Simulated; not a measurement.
# PdCoO2, PBEsol with spin-orbit coupling: a self-consistent calculation at fixed positions

Program: an electronic-structure code (development build), plane waves with its own PAW datasets. The cell matches entry 4515175 of the Crystallography Open Database, at 1.037 times its volume per atom.

## Input

Lengths are in Å, energies in eV and positions fractional. Keys for the starting density, mixing and convergence are left out.

```yaml
crystal:
  lattice:
    - [1.439951, 2.494066, 0.0]
    - [-1.439951, 2.494066, 0.0]
    - [0.0, -1.66271, 6.033115]
  atoms:
    - { symbol: Pd, position: [0.0, 0.0, 0.0], spin: 1, spin_axis: [0.0, -0.26569, 0.96406] }
    - { symbol: Co, position: [0.5, 0.5, 0.5], spin: 3, spin_axis: [0.0, -0.26569, 0.96406] }
    - { symbol: O, position: [0.11215, 0.11215, 0.33645] }
    - { symbol: O, position: [0.88785, 0.88785, 0.66355] }
kpoints:
  mp_grid: { grid: [7, 7, 3], shift: [0.5, 0.5, 0.5] }
magnetization:
  noncollinear: true
  spin_orbit: true
scf:
  occupations: { method: fermi_dirac }
hamiltonian:
  pseudopotentials: { kind: paw_fr }
  xc: pbesol
basis:
  ecutwfc: 420
```

## Result

- Free energy: -13121.9971 eV per cell, -3280.4993 eV per atom (its zero depends on the PAW datasets)
- Energy extrapolated to zero smearing: -13121.9773 eV per cell
- Valence electrons: 47
- k-points at the start of the run: 44
- Spin: spinor wavefunctions, with every site's spin moment under 0.01 μB

Electrons near each atom are the smooth valence density's integral over a sphere (radii in Å: Pd 1.40, Co 1.39, O 0.95). The spheres may overlap, only waves up to 11 Å⁻¹ are summed, and the values aren't ionic charges.

| Atom | Electrons |
|---|---|
| Pd 1 | 17.27 |
| Co 2 | 17.69 |
| O 3 | 5.65 |
| O 4 | 5.65 |

Long-wave Fourier components of the smooth valence density, as its integral over the cell times exp(-iG·r), in electrons:

| h k l | d, Å | Re | Im |
|---|---|---|---|
| 0 0 1 | 6.033 | -5.28 | 0.00 |
| 0 0 2 | 3.017 | 20.1 | 0.00 |
| 0 1 0 | 2.471 | 4.16 | 0.00 |
| 1 0 0 | 2.471 | 4.16 | 0.00 |
| 1 1 -1 | 2.471 | 4.14 | 0.00 |
| 0 1 -1 | 2.404 | 21.5 | 0.00 |
| 1 0 -1 | 2.404 | 21.5 | 0.00 |
| 1 1 0 | 2.404 | 21.5 | 0.00 |
| 0 1 1 | 2.184 | 12.3 | 0.00 |
| 1 0 1 | 2.184 | 12.3 | 0.00 |
| 1 1 -2 | 2.184 | 12.3 | 0.00 |
| 0 1 -2 | 2.054 | -7.74 | 0.00 |
| 1 0 -2 | 2.054 | -7.74 | 0.00 |
| 1 1 1 | 2.054 | -7.76 | 0.00 |

This state isn't known to be the ground state.
